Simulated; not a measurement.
# Al3AsS3, r2SCAN: a self-consistent calculation at fixed positions

Program: an electronic-structure code (development build), plane waves with its own PAW datasets. The cell is a known structure type with other elements put in, at an estimated volume. It was generated, and needn't be a real material.

## Input

Lengths are in Å, energies in eV and positions fractional. Keys for the starting density, mixing and convergence are left out.

```yaml
crystal:
  lattice:
    - [5.483296, 0.0, 0.0]
    - [-1.499437, 5.274295, 0.0]
    - [-1.499437, -1.985131, 4.886458]
  atoms:
    - { symbol: Al, position: [0.9957, 0.9957, 0.6088] }
    - { symbol: Al, position: [0.6088, 0.9957, 0.9957] }
    - { symbol: Al, position: [0.9957, 0.6088, 0.9957] }
    - { symbol: As, position: [0.4458, 0.4458, 0.4458] }
    - { symbol: S, position: [0.431, 0.431, 0.067] }
    - { symbol: S, position: [0.067, 0.431, 0.431] }
    - { symbol: S, position: [0.431, 0.067, 0.431] }
kpoints:
  mp_grid: { grid: [4, 4, 4], shift: [0.0, 0.0, 0.0] }
magnetization:
  spin_polarized: false
scf:
  occupations: { method: cold, width: 0.088 }
  lower_state_search: "off"
hamiltonian:
  pseudopotentials: { kind: paw }
  xc: r2scan
total_charge: -1
basis:
  ecutwfc: 500
```

## Result

- Free energy: -9193.3658 eV per cell, -1313.3380 eV per atom (its zero depends on the PAW datasets)
- Energy extrapolated to zero smearing: -9193.3664 eV per cell
- Valence electrons: 43
- k-points at the start of the run: 13
- Spin: not polarised

Electrons near each atom are the smooth valence density's integral over a sphere (radii in Å: Al 1.40, As 1.40, S 1.32). The spheres may overlap, only waves up to 11 Å⁻¹ are summed, and the values aren't ionic charges.

| Atom | Electrons |
|---|---|
| Al 1 | 1.77 |
| Al 2 | 1.77 |
| Al 3 | 1.77 |
| As 4 | 15.13 |
| S 5 | 5.65 |
| S 6 | 5.65 |
| S 7 | 5.65 |

Long-wave Fourier components of the smooth valence density, as its integral over the cell times exp(-iG·r), in electrons:

| h k l | d, Å | Re | Im |
|---|---|---|---|
| 0 0 1 | 4.886 | -13.9 | -8.53 |
| 1 0 0 | 4.886 | -13.9 | -8.53 |
| 0 1 0 | 4.886 | -13.9 | -8.53 |
| 0 1 -1 | 4.375 | 10.2 | 0.00 |
| 1 0 -1 | 4.375 | 10.2 | 0.00 |
| 1 -1 0 | 4.375 | 10.2 | 0.00 |
| 1 1 -1 | 3.260 | -5.05 | -2.82 |
| 1 -1 1 | 3.260 | -5.05 | -2.82 |
| 1 -1 -1 | 3.260 | -5.05 | 2.82 |
| 1 0 1 | 2.945 | 3.94 | 8.55 |
| 0 1 1 | 2.945 | 3.94 | 8.55 |
| 1 1 0 | 2.945 | 3.94 | 8.55 |
| 0 1 -2 | 2.614 | -10.4 | 0.14 |
| 0 2 -1 | 2.614 | -10.4 | -0.14 |

This state isn't known to be the ground state.
